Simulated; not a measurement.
# Eu4Ag4, PBE +U: a self-consistent calculation at fixed positions

Program: an electronic-structure code (development build), plane waves with its own PAW datasets. The cell is a slab in vacuum. It was generated, and needn't be a real material.

## Input

Lengths are in Å, energies in eV and positions fractional. Keys for the starting density, mixing and convergence are left out.

```yaml
crystal:
  lattice:
    - [4.690896, 0.0, 0.0]
    - [0.159803, 6.162434, 0.0]
    - [0.0, 0.0, 24.08450247]
  atoms:
    - { symbol: Eu, position: [0.306615, 0.120681, 0.59419925] }
    - { symbol: Eu, position: [0.814024, 0.630887, 0.64707596] }
    - { symbol: Eu, position: [0.282139, 0.425765, 0.41917617] }
    - { symbol: Eu, position: [0.746443, 0.877232, 0.47638385] }
    - { symbol: Ag, position: [0.310029, 0.598306, 0.55107731] }
    - { symbol: Ag, position: [0.724634, 0.100076, 0.35292404] }
    - { symbol: Ag, position: [0.238885, 0.896787, 0.38555834] }
    - { symbol: Ag, position: [0.802438, 0.342945, 0.51662826] }
kpoints:
  mp_grid: { grid: [4, 3, 1], shift: [0.0, 0.5, 0.0] }
magnetization:
  spin_polarized: true
scf:
  occupations: { method: fermi_dirac }
hamiltonian:
  pseudopotentials: { kind: paw }
  xc: pbe
  hubbard:
    projectors: all-electron-ortho-atomic
    sites: [{ species: Eu, l: f, u_eff: 5.45 }]
efield:
  axis: 3
  dipole_correction: true
basis:
  ecutwfc: 420
```

## Result

- Free energy: -65427.0763 eV per cell, -8178.3845 eV per atom (its zero depends on the PAW datasets)
- Energy extrapolated to zero smearing: -65426.9832 eV per cell
- Valence electrons: 144
- k-points at the start of the run: 7
- Spin: collinear
- Total spin moment of the cell: about 29.3 μB

Electrons near each atom are the smooth valence density's integral over a sphere (radii in Å: Eu 1.40, Ag 1.40). The spheres may overlap, only waves up to 11 Å⁻¹ are summed, and the values aren't ionic charges. The spin moments are the program's own, from other spheres that don't overlap.

| Atom | Electrons | Spin moment, μB |
|---|---|---|
| Eu 1 | 14.81 | 6.98 |
| Eu 2 | 14.77 | 7.02 |
| Eu 3 | 14.81 | 6.93 |
| Eu 4 | 14.84 | 6.93 |
| Ag 5 | 18.06 | 0.01 |
| Ag 6 | 17.98 | 0.00 |
| Ag 7 | 18.06 | 0.00 |
| Ag 8 | 18.06 | 0.00 |

Long-wave Fourier components of the smooth valence density, as its integral over the cell times exp(-iG·r), in electrons:

| h k l | d, Å | Re | Im |
|---|---|---|---|
| 0 0 1 | 24.084 | -118 | -7.47 |
| 0 0 2 | 12.042 | 56.1 | 9.07 |
| 0 0 3 | 8.028 | 2.04 | -2.41 |
| 0 1 0 | 6.162 | 2.34 | 0.07 |
| 0 0 4 | 6.021 | -27.4 | -9.48 |
| 0 1 1 | 5.970 | -5.06 | -21.9 |
| 0 1 -1 | 5.970 | 9.48 | 23.2 |
| 0 1 2 | 5.486 | -6.75 | 26.2 |
| 0 1 -2 | 5.486 | -18.2 | -30.6 |
| 0 1 3 | 4.888 | 25.3 | -12.1 |
| 0 1 -3 | 4.888 | 16.3 | 18.4 |
| 0 0 5 | 4.817 | 18.0 | 20.0 |
| 1 0 0 | 4.689 | -4.50 | 0.09 |
| 1 0 1 | 4.603 | 2.65 | 5.45 |

This state isn't known to be the ground state.
